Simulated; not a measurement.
# Sm2P4V2, RPBE: a self-consistent calculation at fixed positions

Program: an electronic-structure code (development build), plane waves with its own PAW datasets. The cell is a known structure type with other elements put in, then strained and with its atoms displaced. It was generated, and needn't be a real material.

## Input

Lengths are in Å, energies in eV and positions fractional. Keys for the starting density, mixing and convergence are left out.

```yaml
crystal:
  lattice:
    - [-0.023041, 3.735362, 0.007974]
    - [3.807612, -0.023041, 0.060473]
    - [1.739243, 1.835982, -9.330718]
  atoms:
    - { symbol: Sm, position: [0.160118, 0.091827, 0.759613] }
    - { symbol: Sm, position: [0.93943, 0.931464, 0.211048] }
    - { symbol: P, position: [0.38035, 0.340768, 0.341464] }
    - { symbol: P, position: [0.664338, 0.607398, 0.696678] }
    - { symbol: V, position: [0.763192, 0.230913, 0.502938] }
    - { symbol: V, position: [0.233766, 0.736444, 0.503633] }
    - { symbol: P, position: [0.464084, 0.951323, 0.00378] }
    - { symbol: P, position: [0.973869, 0.494043, 0.990157] }
kpoints:
  mp_grid: { grid: [5, 5, 2], shift: [0.0, 0.5, 0.5] }
magnetization:
  spin_polarized: false
scf:
  occupations: { method: fermi_dirac }
  lower_state_search: "off"
hamiltonian:
  pseudopotentials: { kind: paw }
  xc: rpbe
basis:
  ecutwfc: 420
```

## Result

- Free energy: -25376.6587 eV per cell, -3172.0823 eV per atom (its zero depends on the PAW datasets)
- Energy extrapolated to zero smearing: -25376.0326 eV per cell
- Valence electrons: 78
- k-points at the start of the run: 25
- Spin: not polarised

Electrons near each atom are the smooth valence density's integral over a sphere (radii in Å: Sm 1.40, P 1.39, V 1.40). The spheres may overlap, only waves up to 11 Å⁻¹ are summed, and the values aren't ionic charges.

| Atom | Electrons |
|---|---|
| Sm 1 | 14.01 |
| Sm 2 | 13.93 |
| P 3 | 4.93 |
| P 4 | 4.83 |
| V 5 | 12.49 |
| V 6 | 12.44 |
| P 7 | 4.59 |
| P 8 | 4.50 |

Long-wave Fourier components of the smooth valence density, as its integral over the cell times exp(-iG·r), in electrons:

| h k l | d, Å | Re | Im |
|---|---|---|---|
| 0 0 1 | 9.361 | -15.1 | 1.58 |
| 0 0 2 | 4.681 | 1.21 | -3.90 |
| 0 1 0 | 3.753 | 15.1 | -1.25 |
| 0 1 1 | 3.706 | 10.3 | 0.58 |
| 1 0 0 | 3.666 | 13.7 | -4.64 |
| 1 0 1 | 3.660 | 11.2 | -2.79 |
| 0 1 -1 | 3.297 | -2.76 | 2.96 |
| 1 0 -1 | 3.212 | -6.35 | 3.29 |
| 0 1 2 | 3.204 | -8.25 | -1.51 |
| 1 0 2 | 3.199 | -4.60 | -0.08 |
| 0 0 3 | 3.120 | -17.6 | -2.39 |
| 0 1 -2 | 2.713 | -15.0 | 4.30 |
| 1 -1 0 | 2.682 | -0.57 | -3.11 |
| 1 0 -2 | 2.651 | -11.3 | 6.41 |

This state isn't known to be the ground state.
